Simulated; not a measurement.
# Be2Cl5, PBE: a self-consistent calculation at fixed positions

Program: an electronic-structure code (development build), plane waves with its own PAW datasets. The cell is a crystal's, with a point defect. It was generated, and needn't be a real material.

## Input

Lengths are in Å, energies in eV and positions fractional. Keys for the starting density, mixing and convergence are left out.

```yaml
crystal:
  lattice:
    - [3.467028, 5.807322, -0.157765]
    - [-3.504932, 5.829206, -0.020077]
    - [-0.07814, -0.058271, 3.946062]
  atoms:
    - { symbol: Be, position: [0.354621, 0.330012, 0.250034] }
    - { symbol: Be, position: [0.660764, 0.65677, 0.742617] }
    - { symbol: Cl, position: [0.073427, 0.316146, 0.753918] }
    - { symbol: Cl, position: [0.7081, 0.376008, 0.185934] }
    - { symbol: Cl, position: [0.621879, 0.060893, 0.748482] }
    - { symbol: Cl, position: [0.916684, 0.694569, 0.269919] }
    - { symbol: Cl, position: [0.324629, 0.602076, 0.743488] }
kpoints:
  mp_grid: { grid: [3, 3, 5], shift: [0.5, 0.5, 0.0] }
magnetization:
  spin_polarized: false
scf:
  occupations: { method: fermi_dirac, width: 0.0737 }
  lower_state_search: "off"
hamiltonian:
  pseudopotentials: { kind: paw }
  xc: pbe
basis:
  ecutwfc: 420
```

## Result

- Free energy: -5583.7052 eV per cell, -797.6722 eV per atom (its zero depends on the PAW datasets)
- Energy extrapolated to zero smearing: -5583.6375 eV per cell
- Valence electrons: 39
- k-points at the start of the run: 23
- Spin: not polarised

Electrons near each atom are the smooth valence density's integral over a sphere (radii in Å: Be 1.31, Cl 1.28). The spheres may overlap, only waves up to 11 Å⁻¹ are summed, and the values aren't ionic charges.

| Atom | Electrons |
|---|---|
| Be 1 | 0.94 |
| Be 2 | 1.02 |
| Cl 3 | 6.09 |
| Cl 4 | 6.12 |
| Cl 5 | 6.08 |
| Cl 6 | 6.08 |
| Cl 7 | 6.12 |

Long-wave Fourier components of the smooth valence density, as its integral over the cell times exp(-iG·r), in electrons:

| h k l | d, Å | Re | Im |
|---|---|---|---|
| 0 1 0 | 5.997 | -9.06 | -2.74 |
| 1 0 0 | 5.958 | 0.67 | 4.92 |
| 1 1 0 | 5.816 | -1.97 | 5.01 |
| 0 0 1 | 3.942 | 1.10 | 5.15 |
| 1 -1 0 | 3.484 | -4.65 | 1.91 |
| 1 2 0 | 3.399 | -9.74 | 3.95 |
| 2 1 0 | 3.378 | -7.42 | -4.31 |
| 1 0 -1 | 3.365 | -8.14 | 4.94 |
| 0 1 1 | 3.323 | 2.32 | 1.12 |
| 1 1 -1 | 3.310 | 2.88 | 0.05 |
| 0 1 -1 | 3.267 | -4.04 | -4.48 |
| 1 1 1 | 3.219 | 0.08 | -2.52 |
| 1 0 1 | 3.216 | 6.59 | -2.16 |
| 0 2 0 | 2.998 | -1.57 | -1.98 |

This state isn't known to be the ground state.
